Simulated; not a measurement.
# P2ZrH2O6, a composed functional: a self-consistent calculation at fixed positions

Program: an electronic-structure code (development build), plane waves with its own PAW datasets. The cell is disordered. It was generated, and needn't be a real material.

## Input

Lengths are in Å, energies in eV and positions fractional. Keys for the starting density, mixing and convergence are left out.

```yaml
crystal:
  lattice:
    - [6.534957, -0.29627, 0.357284]
    - [-0.158638, 4.792349, 0.704364]
    - [1.199857, 0.878975, 5.237067]
  atoms:
    - { symbol: P, position: [0.644735, 0.926497, 0.399283] }
    - { symbol: P, position: [0.362524, 0.45231, 0.110956] }
    - { symbol: Zr, position: [0.136154, 0.64533, 0.632205] }
    - { symbol: H, position: [0.432712, 0.137866, 0.681014] }
    - { symbol: H, position: [0.610019, 0.810091, 0.826375] }
    - { symbol: O, position: [0.849537, 0.569212, 0.194528] }
    - { symbol: O, position: [0.34409, 0.970518, 0.051654] }
    - { symbol: O, position: [0.663588, 0.420491, 0.608165] }
    - { symbol: O, position: [0.715915, 0.325466, 0.988689] }
    - { symbol: O, position: [0.011026, 0.186844, 0.175546] }
    - { symbol: O, position: [0.885952, 0.129267, 0.59769] }
kpoints:
  mp_grid: { grid: [3, 4, 4], shift: [0.0, 0.5, 0.5] }
magnetization:
  spin_polarized: false
scf:
  occupations: { method: fermi_dirac }
  lower_state_search: "off"
hamiltonian:
  pseudopotentials: { kind: paw }
  xc: { exchange: r2scan, correlation: pbesol }
basis:
  ecutwfc: 500
```

## Result

- Free energy: -9145.8235 eV per cell, -831.4385 eV per atom (its zero depends on the PAW datasets)
- Energy extrapolated to zero smearing: -9145.6723 eV per cell
- Valence electrons: 60
- k-points at the start of the run: 24
- Spin: not polarised

Electrons near each atom are the smooth valence density's integral over a sphere (radii in Å: P 1.39, Zr 1.40, H 0.66, O 0.95). The spheres may overlap, only waves up to 11 Å⁻¹ are summed, and the values aren't ionic charges.

| Atom | Electrons |
|---|---|
| P 1 | 3.68 |
| P 2 | 3.76 |
| Zr 3 | 9.29 |
| H 4 | 0.41 |
| H 5 | 0.43 |
| O 6 | 5.23 |
| O 7 | 5.34 |
| O 8 | 5.25 |
| O 9 | 5.26 |
| O 10 | 5.26 |
| O 11 | 5.29 |

Long-wave Fourier components of the smooth valence density, as its integral over the cell times exp(-iG·r), in electrons:

| h k l | d, Å | Re | Im |
|---|---|---|---|
| 1 0 0 | 6.237 | 5.93 | 6.56 |
| 0 0 1 | 4.968 | 0.51 | -1.02 |
| 1 0 1 | 4.617 | -3.84 | -4.30 |
| 0 1 0 | 4.576 | -5.25 | -5.63 |
| 0 1 1 | 4.087 | -0.57 | -7.46 |
| 1 -1 0 | 4.006 | -11.3 | -3.63 |
| 1 1 1 | 3.594 | -12.5 | -0.46 |
| 1 1 0 | 3.437 | 8.05 | -6.08 |
| 1 0 -1 | 3.419 | -4.92 | -0.75 |
| 1 -1 -1 | 3.267 | -1.09 | -0.49 |
| 2 0 0 | 3.118 | -5.08 | 0.60 |
| 2 0 1 | 3.090 | 6.71 | 5.69 |
| 1 -1 1 | 2.989 | -0.28 | -10.4 |
| 0 1 -1 | 2.927 | 3.63 | -1.57 |

This state isn't known to be the ground state.
